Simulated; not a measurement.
# Bi2IO4Yb, r2SCAN: a self-consistent calculation at fixed positions

Program: an electronic-structure code (development build), plane waves with its own PAW datasets. The cell is a known structure type with other elements put in, at an estimated volume. It was generated, and needn't be a real material.

## Input

Lengths are in Å, energies in eV and positions fractional. Keys for the starting density, mixing and convergence are left out.

```yaml
crystal:
  lattice:
    - [3.877723, 0.0, 0.0]
    - [0.0, 3.877723, 0.0]
    - [0.0, 0.0, 9.559864]
  atoms:
    - { symbol: Bi, position: [0.5, 0.5, 0.7428] }
    - { symbol: Bi, position: [0.5, 0.5, 0.2572] }
    - { symbol: I, position: [0.0, 0.0, 0.5] }
    - { symbol: O, position: [0.5, 0.0, 0.86] }
    - { symbol: O, position: [0.0, 0.5, 0.86] }
    - { symbol: O, position: [0.5, 0.0, 0.14] }
    - { symbol: O, position: [0.0, 0.5, 0.14] }
    - { symbol: Yb, position: [0.0, 0.0, 0.0] }
kpoints:
  mp_grid: { grid: [5, 5, 2], shift: [0.0, 0.0, 0.0] }
magnetization:
  spin_polarized: false
scf:
  occupations: { method: fermi_dirac }
  lower_state_search: standard
hamiltonian:
  pseudopotentials: { kind: paw }
  xc: r2scan
basis:
  ecutwfc: 500
```

## Result

- Free energy: -48435.0201 eV per cell, -6054.3775 eV per atom (its zero depends on the PAW datasets)
- Energy extrapolated to zero smearing: -48434.9057 eV per cell
- Valence electrons: 95
- k-points at the start of the run: 12
- Spin: not polarised

Electrons near each atom are the smooth valence density's integral over a sphere (radii in Å: Bi 1.40, I 1.40, O 0.95, Yb 1.40). The spheres may overlap, only waves up to 11 Å⁻¹ are summed, and the values aren't ionic charges.

| Atom | Electrons |
|---|---|
| Bi 1 | 12.71 |
| Bi 2 | 12.71 |
| I 3 | 15.15 |
| O 4 | 5.72 |
| O 5 | 5.72 |
| O 6 | 5.72 |
| O 7 | 5.72 |
| Yb 8 | 22.02 |

Long-wave Fourier components of the smooth valence density, as its integral over the cell times exp(-iG·r), in electrons:

| h k l | d, Å | Re | Im |
|---|---|---|---|
| 0 0 1 | 9.560 | 20.5 | 0.00 |
| 0 0 2 | 4.780 | 7.43 | 0.00 |
| 0 1 0 | 3.878 | 11.4 | 0.00 |
| 1 0 0 | 3.878 | 11.4 | 0.00 |
| 0 1 1 | 3.593 | 7.31 | 0.00 |
| 0 1 -1 | 3.593 | 7.31 | 0.00 |
| 1 0 1 | 3.593 | 7.31 | 0.00 |
| 1 0 -1 | 3.593 | 7.31 | 0.00 |
| 0 0 3 | 3.187 | -7.91 | 0.00 |
| 0 1 2 | 3.011 | 42.2 | 0.00 |
| 0 1 -2 | 3.011 | 42.2 | 0.00 |
| 1 0 2 | 3.011 | 42.2 | 0.00 |
| 1 0 -2 | 3.011 | 42.2 | 0.00 |
| 1 1 0 | 2.742 | 21.9 | 0.00 |

This state isn't known to be the ground state.
